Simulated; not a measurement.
# Mo6Pt2, PBE: a self-consistent calculation at fixed positions

Program: an electronic-structure code (development build), plane waves with its own PAW datasets. The cell is strained, with displaced atoms. It was generated, and needn't be a real material.

## Input

Lengths are in Å, energies in eV and positions fractional. Keys for the starting density, mixing and convergence are left out.

```yaml
crystal:
  lattice:
    - [5.119645, 0.027263, 0.124048]
    - [0.027263, 4.892533, 0.040738]
    - [0.124048, 0.040738, 5.141286]
  atoms:
    - { symbol: Mo, position: [0.250563, 0.000394, 0.502156] }
    - { symbol: Mo, position: [0.496886, 0.74731, 0.99322] }
    - { symbol: Mo, position: [0.751658, 0.014413, 0.502945] }
    - { symbol: Mo, position: [0.497209, 0.254803, 0.007663] }
    - { symbol: Mo, position: [0.004875, 0.49527, 0.728494] }
    - { symbol: Mo, position: [0.000683, 0.50565, 0.262495] }
    - { symbol: Pt, position: [0.000827, 0.00235, 0.985769] }
    - { symbol: Pt, position: [0.502472, 0.504525, 0.515176] }
kpoints:
  mp_grid: { grid: [4, 4, 4], shift: [0.5, 0.5, 0.5] }
magnetization:
  spin_polarized: false
scf:
  occupations: { method: gaussian, width: 0.0502 }
hamiltonian:
  pseudopotentials: { kind: paw }
  xc: pbe
basis:
  ecutwfc: 420
```

## Result

- Free energy: -54782.8022 eV per cell, -6847.8503 eV per atom (its zero depends on the PAW datasets)
- Energy extrapolated to zero smearing: -54782.7971 eV per cell
- Valence electrons: 120
- k-points at the start of the run: 32
- Spin: not polarised

Electrons near each atom are the smooth valence density's integral over a sphere (radii in Å: Mo 1.40, Pt 1.40). The spheres may overlap, only waves up to 11 Å⁻¹ are summed, and the values aren't ionic charges.

| Atom | Electrons |
|---|---|
| Mo 1 | 12.76 |
| Mo 2 | 12.81 |
| Mo 3 | 12.75 |
| Mo 4 | 12.81 |
| Mo 5 | 12.82 |
| Mo 6 | 12.75 |
| Pt 7 | 17.18 |
| Pt 8 | 17.25 |

Long-wave Fourier components of the smooth valence density, as its integral over the cell times exp(-iG·r), in electrons:

| h k l | d, Å | Re | Im |
|---|---|---|---|
| 0 0 1 | 5.136 | -2.42 | 2.99 |
| 1 0 0 | 5.115 | 0.09 | -0.66 |
| 0 1 0 | 4.892 | -0.54 | -0.76 |
| 1 0 1 | 3.715 | 4.91 | -0.65 |
| 0 1 1 | 3.571 | 8.04 | 0.60 |
| 1 1 0 | 3.554 | 8.10 | -0.47 |
| 1 0 -1 | 3.540 | 4.53 | -0.48 |
| 1 -1 0 | 3.517 | 6.48 | 0.52 |
| 0 1 -1 | 3.515 | 8.46 | 0.05 |
| 1 1 1 | 2.986 | 2.38 | 2.34 |
| 1 -1 1 | 2.932 | 1.19 | 1.94 |
| 1 -1 -1 | 2.873 | 3.95 | -1.99 |
| 1 1 -1 | 2.863 | 0.32 | -1.71 |
| 0 0 2 | 2.568 | 31.2 | -1.30 |

This state isn't known to be the ground state.
